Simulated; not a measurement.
# ErS2Cs, PBEsol with spin-orbit coupling: a self-consistent calculation at fixed positions

Program: an electronic-structure code (development build), plane waves with its own PAW datasets. The cell is a known structure type with other elements put in, at an estimated volume. It was generated, and needn't be a real material.

## Input

Lengths are in Å, energies in eV and positions fractional. Keys for the starting density, mixing and convergence are left out.

```yaml
crystal:
  lattice:
    - [4.07640819, 0.0, 0.0]
    - [-2.03820459, 3.5302749, 0.0]
    - [0.0, -2.35351293, 7.69583572]
  atoms:
    - { symbol: Er, position: [0.5, 0.0, 0.5], spin: 3, spin_axis: [-0.31217, 0.92832, -0.20193] }
    - { symbol: S, position: [0.2311, 0.4622, 0.6933] }
    - { symbol: S, position: [0.7689, 0.5378, 0.3067] }
    - { symbol: Cs, position: [0.0, 0.0, 0.0] }
kpoints:
  mp_grid: { grid: [5, 5, 3], shift: [0.0, 0.5, 0.5] }
magnetization:
  noncollinear: true
  spin_orbit: true
scf:
  occupations: { method: fermi_dirac }
hamiltonian:
  pseudopotentials: { kind: paw_fr }
  xc: pbesol
basis:
  ecutwfc: 420
```

## Result

- Free energy: -19354.1149 eV per cell, -4838.5287 eV per atom (its zero depends on the PAW datasets)
- Energy extrapolated to zero smearing: -19354.0661 eV per cell
- Valence electrons: 43
- k-points at the start of the run: 38
- Spin: spinor wavefunctions
- Total spin moment of the cell: about (-0.3, 1.2, -2.3) μB

Electrons near each atom are the smooth valence density's integral over a sphere (radii in Å: Er 1.40, S 1.32, Cs 1.40). The spheres may overlap, only waves up to 11 Å⁻¹ are summed, and the values aren't ionic charges. The spin moments are the program's own, under a smooth weight round each atom that overlaps its neighbours', so an atom can show some of a neighbour's spin and they needn't add up to the total.

| Atom | Electrons | Spin moment (x, y, z), μB |
|---|---|---|
| Er 1 | 19.81 | -0.27, 1.11, -2.11 |
| S 2 | 5.33 | -0.01, 0.02, -0.04 |
| S 3 | 5.33 | -0.01, 0.02, -0.04 |
| Cs 4 | 6.72 | 0.00, 0.00, 0.00 |

Long-wave Fourier components of the smooth valence density, as the integral over the cell of the density times exp(-iG·r), in electrons:

| h k l | d, Å | Re | Im |
|---|---|---|---|
| 0 0 1 | 7.696 | -16.6 | 0.00 |
| 0 0 2 | 3.848 | 15.2 | 0.00 |
| 0 1 -1 | 3.490 | -11.0 | 0.00 |
| 1 -1 0 | 3.490 | -11.0 | 0.00 |
| 1 0 0 | 3.490 | -11.0 | 0.00 |
| 0 1 0 | 3.376 | 12.9 | 0.00 |
| 1 -1 1 | 3.376 | 12.9 | 0.00 |
| 1 0 -1 | 3.376 | 12.9 | 0.00 |
| 1 -1 -1 | 3.012 | 22.3 | 0.00 |
| 0 1 -2 | 3.012 | 22.3 | 0.00 |
| 1 0 1 | 3.012 | 22.3 | 0.00 |
| 0 1 1 | 2.804 | -8.59 | 0.00 |
| 1 -1 2 | 2.804 | -8.60 | 0.00 |
| 1 0 -2 | 2.804 | -8.60 | 0.00 |

This state isn't known to be the ground state. An open f shell has many self-consistent states, and a run often ends in a higher one.
